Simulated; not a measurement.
# CoCs2F6, PBE +U: a self-consistent calculation at fixed positions

Program: an electronic-structure code (development build), plane waves with its own PAW datasets. The cell is a known structure type with other elements put in, at an estimated volume. It was generated, and needn't be a real material.

## Input

Lengths are in Å, energies in eV and positions fractional. Keys for the starting density, mixing and convergence are left out.

```yaml
crystal:
  lattice:
    - [0.0, 4.46621153, 4.46621153]
    - [4.46621153, 0.0, 4.46621153]
    - [4.46621153, 4.46621153, 0.0]
  atoms:
    - { symbol: Co, position: [0.0, 0.0, 0.0], spin: 5.0 }
    - { symbol: Cs, position: [0.25, 0.25, 0.25] }
    - { symbol: Cs, position: [0.75, 0.75, 0.75] }
    - { symbol: F, position: [0.795640774, 0.204359226, 0.204359226] }
    - { symbol: F, position: [0.204359226, 0.795640774, 0.795640774] }
    - { symbol: F, position: [0.204359226, 0.795640774, 0.204359226] }
    - { symbol: F, position: [0.795640774, 0.204359226, 0.795640774] }
    - { symbol: F, position: [0.204359226, 0.204359226, 0.795640774] }
    - { symbol: F, position: [0.795640774, 0.795640774, 0.204359226] }
kpoints:
  mp_grid: { grid: [4, 4, 4], shift: [0.0, 0.0, 0.0] }
magnetization:
  spin_polarized: true
scf:
  occupations: { method: gaussian, width: 0.0443 }
hamiltonian:
  pseudopotentials: { kind: paw }
  xc: pbe
  hubbard:
    projectors: all-electron-ortho-atomic
    sites: [{ species: Co, l: d, u_eff: 3.28 }]
basis:
  ecutwfc: 420
```

## Result

- Free energy: -21320.2035 eV per cell, -2368.9115 eV per atom (its zero depends on the PAW datasets)
- Energy extrapolated to zero smearing: -21320.2035 eV per cell
- Valence electrons: 77
- k-points at the start of the run: 36 (the crystal's symmetry wasn't imposed)
- Spin: collinear
- Total spin moment of the cell: about 1.0 μB

Electrons near each atom are the smooth valence density's integral over a sphere (radii in Å: Co 1.39, Cs 1.40, F 0.96). The spheres may overlap, only waves up to 11 Å⁻¹ are summed, and the values aren't ionic charges. The spin moments are the program's own, from other spheres that don't overlap.

| Atom | Electrons | Spin moment, μB |
|---|---|---|
| Co 1 | 18.29 | 0.91 |
| Cs 2 | 6.66 | 0.00 |
| Cs 3 | 6.66 | 0.00 |
| F 4 | 6.67 | 0.00 |
| F 5 | 6.67 | 0.00 |
| F 6 | 6.67 | 0.00 |
| F 7 | 6.67 | 0.00 |
| F 8 | 6.67 | 0.00 |
| F 9 | 6.67 | 0.00 |

Eigenvalues of the Hubbard occupation matrices (spin up; spin down):

- Co 1 3d: 0.48 0.48 1.00 1.00 1.00; 0.21 0.39 0.39 1.00 1.00

Long-wave Fourier components of the smooth valence density, as its integral over the cell times exp(-iG·r), in electrons:

| h k l | d, Å | Re | Im |
|---|---|---|---|
| 0 0 1 | 5.157 | 25.8 | 0.00 |
| 0 1 0 | 5.157 | 25.8 | 0.00 |
| 1 0 0 | 5.157 | 25.8 | 0.00 |
| 1 1 1 | 5.157 | 25.8 | 0.00 |
| 0 1 1 | 4.466 | 18.3 | 0.00 |
| 1 0 1 | 4.466 | 18.3 | 0.00 |
| 1 1 0 | 4.466 | 18.3 | 0.00 |
| 0 1 -1 | 3.158 | 11.5 | 0.00 |
| 1 0 -1 | 3.158 | 11.5 | 0.00 |
| 1 1 2 | 3.158 | 11.5 | 0.00 |
| 1 2 1 | 3.158 | 11.5 | 0.00 |
| 1 -1 0 | 3.158 | 11.5 | 0.00 |
| 2 1 1 | 3.158 | 11.5 | 0.00 |
| 0 1 2 | 2.693 | 9.53 | 0.00 |

This state isn't known to be the ground state.
